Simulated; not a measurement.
# Br6Ir2, r2SCAN: a self-consistent calculation at fixed positions

Program: an electronic-structure code (development build), plane waves with its own PAW datasets. The cell is strained, with displaced atoms. It was generated, and needn't be a real material.

## Input

Lengths are in Å, energies in eV and positions fractional. Keys for the starting density, mixing and convergence are left out.

```yaml
crystal:
  lattice:
    - [6.531904, -0.080371, -0.0434]
    - [3.335989, -5.601019, -0.074689]
    - [2.148884, -0.083894, -5.81441]
  atoms:
    - { symbol: Br, position: [0.409986, 0.671612, 0.255018] }
    - { symbol: Br, position: [0.939604, 0.658231, 0.755102] }
    - { symbol: Br, position: [0.562651, 0.346764, 0.80139] }
    - { symbol: Br, position: [0.105299, 0.346998, 0.228048] }
    - { symbol: Ir, position: [0.190731, 0.633689, 0.023853] }
    - { symbol: Ir, position: [0.814406, 0.394191, 0.947266] }
    - { symbol: Br, position: [0.239334, 0.999316, 0.779443] }
    - { symbol: Br, position: [0.719408, 0.030063, 0.227035] }
kpoints:
  mp_grid: { grid: [4, 3, 3], shift: [0.5, 0.5, 0.0] }
magnetization:
  spin_polarized: false
scf:
  occupations: { method: fermi_dirac }
  lower_state_search: "off"
hamiltonian:
  pseudopotentials: { kind: paw }
  xc: r2scan
basis:
  ecutwfc: 500
```

## Result

- Free energy: -40654.7261 eV per cell, -5081.8408 eV per atom (its zero depends on the PAW datasets)
- Energy extrapolated to zero smearing: -40654.7189 eV per cell
- Valence electrons: 76
- k-points at the start of the run: 18
- Spin: not polarised

Electrons near each atom are the smooth valence density's integral over a sphere (radii in Å: Br 1.40, Ir 1.40). The spheres may overlap, only waves up to 11 Å⁻¹ are summed, and the values aren't ionic charges.

| Atom | Electrons |
|---|---|
| Br 1 | 6.12 |
| Br 2 | 6.31 |
| Br 3 | 6.45 |
| Br 4 | 6.29 |
| Ir 5 | 16.13 |
| Ir 6 | 16.01 |
| Br 7 | 6.06 |
| Br 8 | 6.03 |

Long-wave Fourier components of the smooth valence density, as the integral over the cell of the density times exp(-iG·r), in electrons:

| h k l | d, Å | Re | Im |
|---|---|---|---|
| 0 0 1 | 5.799 | 32.2 | 2.15 |
| 0 1 0 | 5.559 | -21.6 | 1.24 |
| 1 1 0 | 5.393 | 9.95 | 0.72 |
| 1 0 0 | 5.318 | 9.68 | -2.31 |
| 1 1 1 | 4.788 | 16.3 | 1.04 |
| 1 0 1 | 4.673 | 3.62 | 2.17 |
| 0 1 1 | 4.052 | -14.0 | -1.88 |
| 0 1 -1 | 3.975 | -19.8 | 2.37 |
| 1 0 -1 | 3.442 | 12.2 | -2.66 |
| 1 1 -1 | 3.438 | 2.46 | -0.56 |
| 2 1 1 | 3.210 | 18.8 | -0.65 |
| 1 2 0 | 3.192 | -17.0 | 3.41 |
| 1 -1 0 | 3.146 | -19.7 | -1.38 |
| 1 2 1 | 3.069 | -2.39 | -0.44 |

This state isn't known to be the ground state.
